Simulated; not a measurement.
# BC2H7, a composed functional: a self-consistent calculation at fixed positions

Program: an electronic-structure code (development build), plane waves with its own PAW datasets. The system is an isolated atom, molecule or cluster in a periodic box.

## Input

Lengths are in Å, energies in eV and positions fractional. Keys for the starting density, mixing and convergence are left out.

```yaml
crystal:
  lattice:
    - [12.770564, 0.0, 0.0]
    - [0.0, 14.086967, 0.0]
    - [0.0, 0.0, 13.082332]
  atoms:
    - { symbol: B, position: [0.512726671, 0.417673053, 0.526328233] }
    - { symbol: C, position: [0.4678449, 0.492128452, 0.455644083] }
    - { symbol: C, position: [0.543741921, 0.575170811, 0.42052508] }
    - { symbol: H, position: [0.554573437, 0.362150988, 0.494685502] }
    - { symbol: H, position: [0.503860379, 0.4195987, 0.61003825] }
    - { symbol: H, position: [0.399481883, 0.536814782, 0.500520161] }
    - { symbol: H, position: [0.426438472, 0.477025124, 0.38996175] }
    - { symbol: H, position: [0.600518117, 0.54920228, 0.390401568] }
    - { symbol: H, position: [0.504190513, 0.637849012, 0.402559532] }
    - { symbol: H, position: [0.58562194, 0.593605485, 0.492542463] }
kpoints:
  mp_grid: { grid: [1, 1, 1], shift: [0.0, 0.0, 0.0] }
magnetization:
  spin_polarized: false
scf:
  occupations: { method: fermi_dirac }
  lower_state_search: "off"
hamiltonian:
  pseudopotentials: { kind: paw }
  xc: { exchange: r2scan, correlation: pbe }
basis:
  ecutwfc: 500
```

## Result

- Free energy: -770.8262 eV per cell, -77.0826 eV per atom (its zero depends on the PAW datasets)
- Energy extrapolated to zero smearing: -770.8262 eV per cell
- Valence electrons: 18
- k-points at the start of the run: 1
- Spin: not polarised

Electrons near each atom are the smooth valence density's integral over a sphere (radii in Å: B 1.15, C 1.06, H 0.66). The spheres may overlap, only waves up to 11 Å⁻¹ are summed, and the values aren't ionic charges.

| Atom | Electrons |
|---|---|
| B 1 | 3.70 |
| C 2 | 4.57 |
| C 3 | 4.80 |
| H 4 | 0.96 |
| H 5 | 0.89 |
| H 6 | 0.76 |
| H 7 | 0.96 |
| H 8 | 1.17 |
| H 9 | 0.93 |
| H 10 | 0.87 |

Long-wave Fourier components of the smooth valence density, as its integral over the cell times exp(-iG·r), in electrons:

| h k l | d, Å | Re | Im |
|---|---|---|---|
| 0 1 0 | 14.087 | -15.7 | 0.57 |
| 0 0 1 | 13.082 | -16.0 | -3.68 |
| 1 0 0 | 12.771 | -16.6 | 0.95 |
| 0 1 1 | 9.586 | 15.8 | 2.97 |
| 0 1 -1 | 9.586 | 12.1 | -3.63 |
| 1 1 0 | 9.461 | 13.9 | -0.94 |
| 1 -1 0 | 9.461 | 15.0 | -0.14 |
| 1 0 1 | 9.138 | 15.1 | 2.54 |
| 1 0 -1 | 9.138 | 14.4 | -4.09 |
| 1 1 1 | 7.667 | -14.4 | -1.95 |
| 1 1 -1 | 7.667 | -10.4 | 3.14 |
| 1 -1 1 | 7.667 | -11.8 | -3.17 |
| 1 -1 -1 | 7.667 | -14.6 | 3.61 |
| 0 2 0 | 7.043 | 10.1 | -1.08 |

This state isn't known to be the ground state.
